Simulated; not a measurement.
# Cu2Al2O4, PBE with spin-orbit coupling: a self-consistent calculation at fixed positions

Program: an electronic-structure code (development build), plane waves with its own PAW datasets. The cell is strained, with displaced atoms. It was generated, and needn't be a real material.

## Input

Lengths are in Å, energies in eV and positions fractional. Keys for the starting density, mixing and convergence are left out.

```yaml
crystal:
  lattice:
    - [2.848686, -0.049867, -0.079814]
    - [-1.467529, 2.44078, 0.047648]
    - [-0.319164, 0.035744, 11.694613]
  atoms:
    - { symbol: Cu, position: [0.356271, 0.653314, 0.251349], spin: 1, spin_axis: [-0.02728, 0.00306, 0.99962] }
    - { symbol: Cu, position: [0.644135, 0.315839, 0.759933], spin: 1, spin_axis: [-0.02728, 0.00306, 0.99962] }
    - { symbol: Al, position: [0.915684, 0.877069, 0.011374] }
    - { symbol: Al, position: [0.030081, 0.975367, 0.496888] }
    - { symbol: O, position: [0.302933, 0.687827, 0.079814] }
    - { symbol: O, position: [0.660815, 0.31278, 0.58819] }
    - { symbol: O, position: [0.39246, 0.670893, 0.421239] }
    - { symbol: O, position: [0.65599, 0.326665, 0.917951] }
kpoints:
  mp_grid: { grid: [7, 7, 2], shift: [0.5, 0.0, 0.5] }
magnetization:
  noncollinear: true
  spin_orbit: true
scf:
  occupations: { method: fermi_dirac }
hamiltonian:
  pseudopotentials: { kind: paw_fr }
  xc: pbe
basis:
  ecutwfc: 420
```

## Result

- Free energy: -16600.4117 eV per cell, -2075.0515 eV per atom (its zero depends on the PAW datasets)
- Energy extrapolated to zero smearing: -16600.4007 eV per cell
- Valence electrons: 68
- k-points at the start of the run: 98
- Spin: spinor wavefunctions, with every site's spin moment under 0.01 μB

Electrons near each atom are the smooth valence density's integral over a sphere (radii in Å: Cu 1.40, Al 1.40, O 0.95). The spheres may overlap, only waves up to 11 Å⁻¹ are summed, and the values aren't ionic charges.

| Atom | Electrons |
|---|---|
| Cu 1 | 18.52 |
| Cu 2 | 18.69 |
| Al 3 | 4.87 |
| Al 4 | 4.25 |
| O 5 | 5.95 |
| O 6 | 5.81 |
| O 7 | 5.89 |
| O 8 | 5.86 |

Long-wave Fourier components of the smooth valence density, as the integral over the cell of the density times exp(-iG·r), in electrons:

| h k l | d, Å | Re | Im |
|---|---|---|---|
| 0 0 1 | 11.681 | 1.08 | 0.16 |
| 0 0 2 | 5.840 | -19.6 | 2.04 |
| 0 0 3 | 3.894 | -2.10 | 0.12 |
| 0 0 4 | 2.920 | 20.8 | -3.73 |
| 1 -1 0 | 2.489 | -17.6 | 0.71 |
| 1 -1 -1 | 2.460 | -32.5 | 0.48 |
| 0 1 0 | 2.415 | -18.9 | -1.06 |
| 1 0 0 | 2.414 | -24.2 | 0.44 |
| 1 -1 1 | 2.410 | 28.0 | -4.84 |
| 1 0 -1 | 2.385 | 27.2 | -0.22 |
| 0 1 1 | 2.367 | 28.6 | 1.55 |
| 0 1 -1 | 2.362 | -29.1 | -2.61 |
| 1 0 1 | 2.343 | -24.9 | -0.30 |
| 0 0 5 | 2.336 | 3.65 | -1.78 |

This state isn't known to be the ground state.
